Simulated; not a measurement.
# Bi2CaC2O8, a composed functional: a self-consistent calculation at fixed positions

Program: an electronic-structure code (development build), plane waves with its own PAW datasets. The cell is strained, with displaced atoms. It was generated, and needn't be a real material.

## Input

Lengths are in Å, energies in eV and positions fractional. Keys for the starting density, mixing and convergence are left out.

```yaml
crystal:
  lattice:
    - [-0.027162, 3.901028, -0.008824]
    - [3.795846, -0.027153, 0.025585]
    - [1.810677, 1.962335, -11.065384]
  atoms:
    - { symbol: Bi, position: [0.72659, 0.695873, 0.620217] }
    - { symbol: Bi, position: [0.305668, 0.303096, 0.372586] }
    - { symbol: Ca, position: [0.459422, 0.491984, 0.998518] }
    - { symbol: C, position: [0.89796, 0.929494, 0.171451] }
    - { symbol: C, position: [0.082969, 0.117941, 0.821469] }
    - { symbol: O, position: [0.27397, 0.775996, 0.478329] }
    - { symbol: O, position: [0.693977, 0.233144, 0.510249] }
    - { symbol: O, position: [0.645814, 0.926849, 0.116689] }
    - { symbol: O, position: [0.217719, 0.93729, 0.124054] }
    - { symbol: O, position: [0.356685, 0.109917, 0.867185] }
    - { symbol: O, position: [0.783183, 0.04729, 0.880351] }
    - { symbol: O, position: [0.816743, 0.852252, 0.310804] }
    - { symbol: O, position: [0.162919, 0.144047, 0.709294] }
kpoints:
  mp_grid: { grid: [5, 5, 2], shift: [0.0, 0.0, 0.5] }
magnetization:
  spin_polarized: false
scf:
  occupations: { method: gaussian, width: 0.1593 }
  lower_state_search: "off"
hamiltonian:
  pseudopotentials: { kind: paw }
  xc:
    exchange: { pbe: { weight: 1.0, kappa: 0.966, mu: 0.1032 } }
    correlation: pbe
basis:
  ecutwfc: 420
```

## Result

- Free energy: -31108.1423 eV per cell, -2392.9340 eV per atom (its zero depends on the PAW datasets)
- Energy extrapolated to zero smearing: -31108.1252 eV per cell
- Valence electrons: 96
- k-points at the start of the run: 25
- Spin: not polarised

Electrons near each atom are the smooth valence density's integral over a sphere (radii in Å: Bi 1.40, Ca 1.40, C 1.06, O 0.95). The spheres may overlap, only waves up to 11 Å⁻¹ are summed, and the values aren't ionic charges.

| Atom | Electrons |
|---|---|
| Bi 1 | 12.55 |
| Bi 2 | 12.62 |
| Ca 3 | 8.47 |
| C 4 | 5.53 |
| C 5 | 6.43 |
| O 6 | 5.60 |
| O 7 | 5.58 |
| O 8 | 6.06 |
| O 9 | 6.04 |
| O 10 | 6.06 |
| O 11 | 6.06 |
| O 12 | 5.60 |
| O 13 | 5.96 |

Long-wave Fourier components of the smooth valence density, as its integral over the cell times exp(-iG·r), in electrons:

| h k l | d, Å | Re | Im |
|---|---|---|---|
| 0 0 1 | 11.073 | -5.90 | -0.17 |
| 0 0 2 | 5.537 | 7.12 | 2.00 |
| 1 0 1 | 3.845 | -7.47 | -0.31 |
| 1 0 0 | 3.839 | -8.95 | -0.90 |
| 0 1 0 | 3.749 | 16.7 | -1.52 |
| 0 1 1 | 3.732 | 14.1 | -1.73 |
| 0 0 3 | 3.691 | -0.17 | -2.50 |
| 1 0 2 | 3.455 | 0.09 | -1.23 |
| 1 0 -1 | 3.443 | 0.87 | -3.73 |
| 0 1 -1 | 3.394 | 4.15 | -1.13 |
| 0 1 2 | 3.357 | 9.26 | 1.43 |
| 1 0 3 | 2.934 | -22.6 | 0.03 |
| 1 0 -2 | 2.921 | -24.4 | 1.95 |
| 0 1 -2 | 2.901 | -27.8 | 1.66 |

This state isn't known to be the ground state.
